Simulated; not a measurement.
# Na2Mg8As6, a composed functional: a self-consistent calculation at fixed positions

Program: an electronic-structure code (development build), plane waves with its own PAW datasets. The cell is a known structure type with other elements put in, then strained and with its atoms displaced. It was generated, and needn't be a real material.

## Input

Lengths are in Å, energies in eV and positions fractional. Keys for the starting density, mixing and convergence are left out.

```yaml
crystal:
  lattice:
    - [4.362634, 0.008915, -0.020745]
    - [2.166616, -7.121618, 0.014838]
    - [0.058538, 0.043141, -12.180581]
  atoms:
    - { symbol: Na, position: [0.824638, 0.340958, 0.761022] }
    - { symbol: Na, position: [0.177494, 0.62133, 0.241486] }
    - { symbol: Mg, position: [0.173529, 0.603105, 0.949949] }
    - { symbol: Mg, position: [0.777808, 0.403185, 0.423408] }
    - { symbol: Mg, position: [0.848955, 0.32701, 0.058101] }
    - { symbol: Mg, position: [0.18094, 0.656126, 0.545677] }
    - { symbol: Mg, position: [0.6034, 0.900807, 0.901745] }
    - { symbol: Mg, position: [0.5256, 0.054026, 0.391221] }
    - { symbol: Mg, position: [0.321749, 0.120052, 0.115139] }
    - { symbol: Mg, position: [0.533055, 0.972006, 0.628358] }
    - { symbol: As, position: [0.406815, 0.266932, 0.921884] }
    - { symbol: As, position: [0.669734, 0.717343, 0.46986] }
    - { symbol: As, position: [0.661957, 0.712574, 0.016864] }
    - { symbol: As, position: [0.417091, 0.288925, 0.556284] }
    - { symbol: As, position: [0.109335, 0.823572, 0.74634] }
    - { symbol: As, position: [0.837468, 0.218178, 0.261329] }
kpoints:
  mp_grid: { grid: [4, 3, 2], shift: [0.5, 0.5, 0.0] }
magnetization:
  spin_polarized: false
scf:
  occupations: { method: gaussian, width: 0.0536 }
  lower_state_search: "off"
hamiltonian:
  pseudopotentials: { kind: paw }
  xc: { exchange: { b88: 0.39, slater: 0.61 }, correlation: pbe }
basis:
  ecutwfc: 420
```

## Result

- Free energy: -46892.7696 eV per cell, -2930.7981 eV per atom (its zero depends on the PAW datasets)
- Energy extrapolated to zero smearing: -46892.7696 eV per cell
- Valence electrons: 188
- k-points at the start of the run: 12
- Spin: not polarised

Electrons near each atom are the smooth valence density's integral over a sphere (radii in Å: Na 1.40, Mg 1.40, As 1.40). The spheres may overlap, only waves up to 11 Å⁻¹ are summed, and the values aren't ionic charges.

| Atom | Electrons |
|---|---|
| Na 1 | 8.20 |
| Na 2 | 8.14 |
| Mg 3 | 9.28 |
| Mg 4 | 9.29 |
| Mg 5 | 9.09 |
| Mg 6 | 9.23 |
| Mg 7 | 9.64 |
| Mg 8 | 8.97 |
| Mg 9 | 8.96 |
| Mg 10 | 9.02 |
| As 11 | 14.17 |
| As 12 | 14.39 |
| As 13 | 14.50 |
| As 14 | 14.18 |
| As 15 | 13.98 |
| As 16 | 14.16 |

Long-wave Fourier components of the smooth valence density, as its integral over the cell times exp(-iG·r), in electrons:

| h k l | d, Å | Re | Im |
|---|---|---|---|
| 0 0 1 | 12.180 | 0.33 | 5.67 |
| 0 1 0 | 7.126 | -4.90 | -5.11 |
| 0 1 -1 | 6.170 | 16.4 | -8.96 |
| 0 1 1 | 6.132 | -17.9 | 3.28 |
| 0 0 2 | 6.090 | 32.6 | 7.30 |
| 0 1 -2 | 4.646 | -16.6 | 15.0 |
| 0 1 2 | 4.614 | -20.8 | 7.27 |
| 1 0 0 | 4.176 | -23.0 | 11.6 |
| 1 1 0 | 4.167 | -16.3 | 9.10 |
| 0 0 3 | 4.060 | 2.37 | 8.73 |
| 1 0 1 | 3.964 | 22.2 | -10.6 |
| 1 1 1 | 3.951 | -22.2 | -8.56 |
| 1 0 -1 | 3.937 | -7.73 | 0.54 |
| 1 1 -1 | 3.934 | 11.3 | -4.28 |

This state isn't known to be the ground state.
